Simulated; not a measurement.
# PH3I, CAM-B3LYP: a self-consistent calculation at fixed positions

Program: an electronic-structure code (development build), plane waves with its own PAW datasets. The system is an isolated atom, molecule or cluster in a periodic box.

## Input

Lengths are in Å, energies in eV and positions fractional. Keys for the starting density, mixing and convergence are left out.

```yaml
crystal:
  lattice:
    - [11.009576, 0.0, 0.0]
    - [0.0, 11.009576, 0.0]
    - [0.0, 0.0, 11.009576]
  atoms:
    - { symbol: P, position: [0.5, 0.5, 0.5] }
    - { symbol: H, position: [0.566661931, 0.566661931, 0.566661931] }
    - { symbol: H, position: [0.566661931, 0.433338069, 0.433338069] }
    - { symbol: H, position: [0.433338069, 0.566661931, 0.433338069] }
    - { symbol: I, position: [0.372888342, 0.372888342, 0.627111658] }
kpoints:
  mp_grid: { grid: [1, 1, 1], shift: [0, 0, 0] }
magnetization:
  spin_polarized: false
scf:
  occupations: { method: fermi_dirac }
hamiltonian:
  pseudopotentials: { kind: paw }
  xc: cam_b3lyp
basis:
  ecutwfc: 420
```

## Result

- Free energy: -8340.7130 eV per cell, -1668.1426 eV per atom (its zero depends on the PAW datasets)
- Valence electrons: 25
- k-points at the start of the run: 1
- Spin: not polarised

Electrons near each atom are the smooth valence density's integral over a sphere (radii in Å: P 1.39, H 0.66, I 1.40). The spheres may overlap, only waves up to 11 Å⁻¹ are summed, and the values aren't ionic charges.

| Atom | Electrons |
|---|---|
| P 1 | 5.63 |
| H 2 | 0.86 |
| H 3 | 0.86 |
| H 4 | 0.86 |
| I 5 | 15.15 |

Long-wave Fourier components of the smooth valence density, as its integral over the cell times exp(-iG·r), in electrons:

| h k l | d, Å | Re | Im |
|---|---|---|---|
| 0 0 1 | 11.010 | -18.5 | 11.4 |
| 0 1 0 | 11.010 | -18.5 | -11.4 |
| 1 0 0 | 11.010 | -18.5 | -11.4 |
| 0 1 1 | 7.785 | 22.0 | 0.00 |
| 0 1 -1 | 7.785 | 6.05 | 14.9 |
| 1 0 1 | 7.785 | 22.0 | 0.00 |
| 1 0 -1 | 7.785 | 6.05 | 14.9 |
| 1 1 0 | 7.785 | 6.05 | 14.9 |
| 1 -1 0 | 7.785 | 22.0 | 0.00 |
| 1 1 1 | 6.356 | -16.2 | -10.6 |
| 1 1 -1 | 6.356 | 4.96 | -9.06 |
| 1 -1 1 | 6.356 | -16.2 | 10.6 |
| 1 -1 -1 | 6.356 | -16.2 | -10.6 |
| 0 0 2 | 5.505 | 4.90 | -13.6 |

This state isn't known to be the ground state.
